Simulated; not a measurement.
# As4W4Ru4, a composed functional: a self-consistent calculation at fixed positions

Program: an electronic-structure code (development build), plane waves with its own PAW datasets. The cell is a known structure type with other elements put in, at an estimated volume. It was generated, and needn't be a real material.

## Input

Lengths are in Å, energies in eV and positions fractional. Keys for the starting density, mixing and convergence are left out.

```yaml
crystal:
  lattice:
    - [6.20603703, 0.0, 0.0]
    - [0.0, 3.96229077, 0.0]
    - [0.0, 0.0, 7.14030052]
  atoms:
    - { symbol: As, position: [0.7567, 0.25, 0.3823] }
    - { symbol: As, position: [0.7433, 0.75, 0.8823] }
    - { symbol: As, position: [0.2567, 0.25, 0.1177] }
    - { symbol: As, position: [0.2433, 0.75, 0.6177] }
    - { symbol: W, position: [0.0262, 0.25, 0.8295] }
    - { symbol: W, position: [0.4738, 0.75, 0.3295] }
    - { symbol: W, position: [0.5262, 0.25, 0.6705] }
    - { symbol: W, position: [0.9738, 0.75, 0.1705] }
    - { symbol: Ru, position: [0.1418, 0.25, 0.4325] }
    - { symbol: Ru, position: [0.3582, 0.75, 0.9325] }
    - { symbol: Ru, position: [0.6418, 0.25, 0.0675] }
    - { symbol: Ru, position: [0.8582, 0.75, 0.5675] }
kpoints:
  mp_grid: { grid: [3, 5, 3], shift: [0.5, 0.0, 0.5] }
magnetization:
  spin_polarized: false
scf:
  occupations: { method: fermi_dirac }
  lower_state_search: "off"
hamiltonian:
  pseudopotentials: { kind: paw }
  xc:
    exchange: { pbe: { weight: 1.0, kappa: 0.53, mu: 0.2756 } }
    correlation: pbe
basis:
  ecutwfc: 420
```

## Result

- Free energy: -84910.7945 eV per cell, -7075.8995 eV per atom (its zero depends on the PAW datasets)
- Energy extrapolated to zero smearing: -84910.6309 eV per cell
- Valence electrons: 180
- k-points at the start of the run: 12
- Spin: not polarised

Electrons near each atom are the smooth valence density's integral over a sphere (radii in Å: As 1.40, W 1.40, Ru 1.40). The spheres may overlap, only waves up to 11 Å⁻¹ are summed, and the values aren't ionic charges.

| Atom | Electrons |
|---|---|
| As 1 | 14.93 |
| As 2 | 14.93 |
| As 3 | 14.93 |
| As 4 | 14.93 |
| W 5 | 12.43 |
| W 6 | 12.43 |
| W 7 | 12.43 |
| W 8 | 12.43 |
| Ru 9 | 15.63 |
| Ru 10 | 15.63 |
| Ru 11 | 15.63 |
| Ru 12 | 15.63 |

Long-wave Fourier components of the smooth valence density, as its integral over the cell times exp(-iG·r), in electrons:

| h k l | d, Å | Re | Im |
|---|---|---|---|
| 1 0 1 | 4.684 | -11.1 | 0.00 |
| 1 0 -1 | 4.684 | -11.1 | 0.00 |
| 0 0 2 | 3.570 | 14.7 | 0.00 |
| 0 1 1 | 3.465 | -17.7 | 0.00 |
| 0 1 -1 | 3.465 | 17.7 | 0.00 |
| 2 0 0 | 3.103 | -20.4 | 0.00 |
| 1 0 2 | 3.095 | -13.2 | 0.00 |
| 1 0 -2 | 3.095 | 13.2 | 0.00 |
| 1 1 1 | 3.025 | -4.50 | 0.00 |
| 1 1 -1 | 3.025 | -4.50 | 0.00 |
| 1 -1 1 | 3.025 | 4.50 | 0.00 |
| 1 -1 -1 | 3.025 | 4.50 | 0.00 |
| 2 0 1 | 2.846 | -4.92 | 0.00 |
| 2 0 -1 | 2.846 | 4.92 | 0.00 |

This state isn't known to be the ground state.
